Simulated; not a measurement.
# CdCrF6, r2SCAN +U: a self-consistent calculation at fixed positions

Program: an electronic-structure code (development build), plane waves with its own PAW datasets. The cell matches entry 1525283 of the Crystallography Open Database, at 1.048 times its volume per atom.

## Input

Lengths are in Å, energies in eV and positions fractional. Keys for the starting density, mixing and convergence are left out.

```yaml
crystal:
  lattice:
    - [2.61093325, 1.50742282, 4.7663958]
    - [-2.61093325, 1.50742282, 4.7663958]
    - [0.0, -3.01484564, 4.7663958]
  atoms:
    - { symbol: Cd, position: [0.5, 0.5, 0.5] }
    - { symbol: Cr, position: [0.0, 0.0, 0.0], spin: 3.0 }
    - { symbol: F, position: [0.22, 0.63, 0.925] }
    - { symbol: F, position: [0.925, 0.22, 0.63] }
    - { symbol: F, position: [0.63, 0.925, 0.22] }
    - { symbol: F, position: [0.78, 0.37, 0.075] }
    - { symbol: F, position: [0.075, 0.78, 0.37] }
    - { symbol: F, position: [0.37, 0.075, 0.78] }
kpoints:
  mp_grid: { grid: [4, 4, 4], shift: [0.0, 0.0, 0.0] }
magnetization:
  spin_polarized: true
scf:
  occupations: { method: cold, width: 0.0455 }
hamiltonian:
  pseudopotentials: { kind: paw }
  xc: r2scan
  hubbard:
    projectors: all-electron-ortho-atomic
    sites: [{ species: Cr, l: d, u_eff: 2.45 }]
basis:
  ecutwfc: 500
```

## Result

- Free energy: -16511.2459 eV per cell, -2063.9057 eV per atom (its zero depends on the PAW datasets)
- Energy extrapolated to zero smearing: -16511.2459 eV per cell
- Valence electrons: 76
- k-points at the start of the run: 14
- Spin: collinear
- Total spin moment of the cell: about 2.0 μB

Electrons near each atom are the smooth valence density's integral over a sphere (radii in Å: Cd 1.40, Cr 1.40, F 0.96). The spheres may overlap, only waves up to 11 Å⁻¹ are summed, and the values aren't ionic charges. The spin moments are the program's own, from other spheres that don't overlap.

| Atom | Electrons | Spin moment, μB |
|---|---|---|
| Cd 1 | 18.46 | 0.00 |
| Cr 2 | 14.42 | 1.74 |
| F 3 | 6.72 | -0.01 |
| F 4 | 6.72 | -0.01 |
| F 5 | 6.72 | -0.01 |
| F 6 | 6.72 | -0.01 |
| F 7 | 6.72 | -0.01 |
| F 8 | 6.72 | -0.01 |

Eigenvalues of the Hubbard occupation matrices (spin up; spin down):

- Cr 2 3d: 0.28 0.34 0.34 0.96 0.96; 0.12 0.12 0.17 0.27 0.27

Long-wave Fourier components of the smooth valence density, as its integral over the cell times exp(-iG·r), in electrons:

| h k l | d, Å | Re | Im |
|---|---|---|---|
| 1 1 1 | 4.766 | 0.75 | 0.00 |
| 0 0 1 | 4.312 | -0.24 | 0.00 |
| 0 1 0 | 4.312 | -0.24 | 0.00 |
| 1 0 0 | 4.312 | -0.24 | 0.00 |
| 1 0 1 | 3.822 | 28.6 | 0.00 |
| 0 1 1 | 3.822 | 28.6 | 0.00 |
| 1 1 0 | 3.822 | 28.6 | 0.00 |
| 1 1 2 | 2.804 | 20.0 | 0.00 |
| 1 2 1 | 2.804 | 20.0 | 0.00 |
| 2 1 1 | 2.804 | 20.0 | 0.00 |
| 0 1 -1 | 2.611 | 6.30 | 0.00 |
| 1 0 -1 | 2.611 | 6.30 | 0.00 |
| 1 -1 0 | 2.611 | 6.30 | 0.00 |
| 1 2 2 | 2.417 | -6.67 | 0.00 |

This state isn't known to be the ground state.
